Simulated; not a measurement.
# BrLuO4Bi2, PBE: a self-consistent calculation at fixed positions

Program: an electronic-structure code (development build), plane waves with its own PAW datasets. The cell is a known structure type with other elements put in, at an estimated volume. It was generated, and needn't be a real material.

## Input

Lengths are in Å, energies in eV and positions fractional. Keys for the starting density, mixing and convergence are left out.

```yaml
crystal:
  lattice:
    - [3.849726, 0.0, 0.0]
    - [0.0, 3.849726, 0.0]
    - [0.0, 0.0, 8.917444]
  atoms:
    - { symbol: Br, position: [0.0, 0.0, 0.5] }
    - { symbol: Lu, position: [0.0, 0.0, 0.0] }
    - { symbol: O, position: [0.5, 0.0, 0.848] }
    - { symbol: O, position: [0.0, 0.5, 0.848] }
    - { symbol: O, position: [0.5, 0.0, 0.152] }
    - { symbol: O, position: [0.0, 0.5, 0.152] }
    - { symbol: Bi, position: [0.5, 0.5, 0.7193] }
    - { symbol: Bi, position: [0.5, 0.5, 0.2807] }
kpoints:
  mp_grid: { grid: [5, 5, 2], shift: [0.0, 0.0, 0.0] }
magnetization:
  spin_polarized: false
scf:
  occupations: { method: fermi_dirac }
  lower_state_search: "off"
hamiltonian:
  pseudopotentials: { kind: paw }
  xc: pbe
basis:
  ecutwfc: 420
```

## Result

- Free energy: -44583.9640 eV per cell, -5572.9955 eV per atom (its zero depends on the PAW datasets)
- Energy extrapolated to zero smearing: -44583.9638 eV per cell
- Valence electrons: 86
- k-points at the start of the run: 12
- Spin: not polarised

Electrons near each atom are the smooth valence density's integral over a sphere (radii in Å: Br 1.40, Lu 1.40, O 0.95, Bi 1.40). The spheres may overlap, only waves up to 11 Å⁻¹ are summed, and the values aren't ionic charges.

| Atom | Electrons |
|---|---|
| Br 1 | 6.11 |
| Lu 2 | 22.92 |
| O 3 | 5.70 |
| O 4 | 5.70 |
| O 5 | 5.70 |
| O 6 | 5.70 |
| Bi 7 | 12.75 |
| Bi 8 | 12.75 |

Long-wave Fourier components of the smooth valence density, as its integral over the cell times exp(-iG·r), in electrons:

| h k l | d, Å | Re | Im |
|---|---|---|---|
| 0 0 1 | 8.917 | 25.5 | 0.00 |
| 0 0 2 | 4.459 | -1.73 | 0.00 |
| 0 1 0 | 3.850 | 4.17 | 0.00 |
| 1 0 0 | 3.850 | 4.17 | 0.00 |
| 0 1 1 | 3.534 | 18.6 | 0.00 |
| 0 1 -1 | 3.534 | 18.6 | 0.00 |
| 1 0 1 | 3.534 | 18.6 | 0.00 |
| 1 0 -1 | 3.534 | 18.6 | 0.00 |
| 0 0 3 | 2.973 | 5.52 | 0.00 |
| 0 1 2 | 2.914 | 33.7 | 0.00 |
| 0 1 -2 | 2.914 | 33.7 | 0.00 |
| 1 0 2 | 2.914 | 33.7 | 0.00 |
| 1 0 -2 | 2.914 | 33.7 | 0.00 |
| 1 1 0 | 2.722 | 15.7 | 0.00 |

This state isn't known to be the ground state.
